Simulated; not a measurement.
# N2COH4, r2SCAN: a self-consistent calculation at fixed positions

Program: an electronic-structure code (development build), plane waves with its own PAW datasets. The system is an isolated atom, molecule or cluster in a periodic box.

## Input

Lengths are in Å, energies in eV and positions fractional. Keys for the starting density, mixing and convergence are left out.

```yaml
crystal:
  lattice:
    - [12.811079, 0.0, 0.0]
    - [0.0, 13.877254, 0.0]
    - [0.0, 0.0, 14.003787]
  atoms:
    - { symbol: "N", position: [0.512336331, 0.430048795, 0.432731375] }
    - { symbol: "N", position: [0.45149108, 0.495200141, 0.488395839] }
    - { symbol: C, position: [0.526086796, 0.553042165, 0.542742436] }
    - { symbol: O, position: [0.582628556, 0.614694783, 0.501250105] }
    - { symbol: H, position: [0.45985869, 0.385305217, 0.400282696] }
    - { symbol: H, position: [0.547679219, 0.4683565, 0.381823759] }
    - { symbol: H, position: [0.417371444, 0.539129611, 0.440972352] }
    - { symbol: H, position: [0.534716531, 0.544127112, 0.618176241] }
kpoints:
  mp_grid: { grid: [1, 1, 1], shift: [0.0, 0.0, 0.0] }
magnetization:
  spin_polarized: false
scf:
  occupations: { method: cold, width: 0.0527 }
  lower_state_search: "off"
hamiltonian:
  pseudopotentials: { kind: paw }
  xc: r2scan
basis:
  ecutwfc: 500
```

## Result

- Free energy: -1651.4970 eV per cell, -206.4371 eV per atom (its zero depends on the PAW datasets)
- Energy extrapolated to zero smearing: -1651.4970 eV per cell
- Valence electrons: 24
- k-points at the start of the run: 1
- Spin: not polarised

Electrons near each atom are the smooth valence density's integral over a sphere (radii in Å: N 1.02, C 1.06, O 0.95, H 0.66). The spheres may overlap, only waves up to 11 Å⁻¹ are summed, and the values aren't ionic charges.

| Atom | Electrons |
|---|---|
| N 1 | 5.53 |
| N 2 | 5.56 |
| C 3 | 4.96 |
| O 4 | 5.86 |
| H 5 | 0.96 |
| H 6 | 1.02 |
| H 7 | 1.01 |
| H 8 | 0.90 |

Long-wave Fourier components of the smooth valence density, as its integral over the cell times exp(-iG·r), in electrons:

| h k l | d, Å | Re | Im |
|---|---|---|---|
| 0 0 1 | 14.004 | -22.3 | -2.14 |
| 0 1 0 | 13.877 | -20.9 | 2.64 |
| 1 0 0 | 12.811 | -22.1 | 2.39 |
| 0 1 1 | 9.857 | 17.7 | -0.94 |
| 0 1 -1 | 9.857 | 21.1 | -4.66 |
| 1 0 1 | 9.452 | 20.1 | -0.20 |
| 1 0 -1 | 9.452 | 20.8 | -4.29 |
| 1 1 0 | 9.413 | 17.2 | -3.59 |
| 1 -1 0 | 9.413 | 21.4 | 0.50 |
| 1 1 1 | 7.812 | -13.9 | 1.68 |
| 1 1 -1 | 7.812 | -17.8 | 5.57 |
| 1 -1 1 | 7.812 | -21.3 | -2.39 |
| 1 -1 -1 | 7.812 | -18.6 | 0.81 |
| 0 0 2 | 7.002 | 17.8 | 3.60 |

This state isn't known to be the ground state.
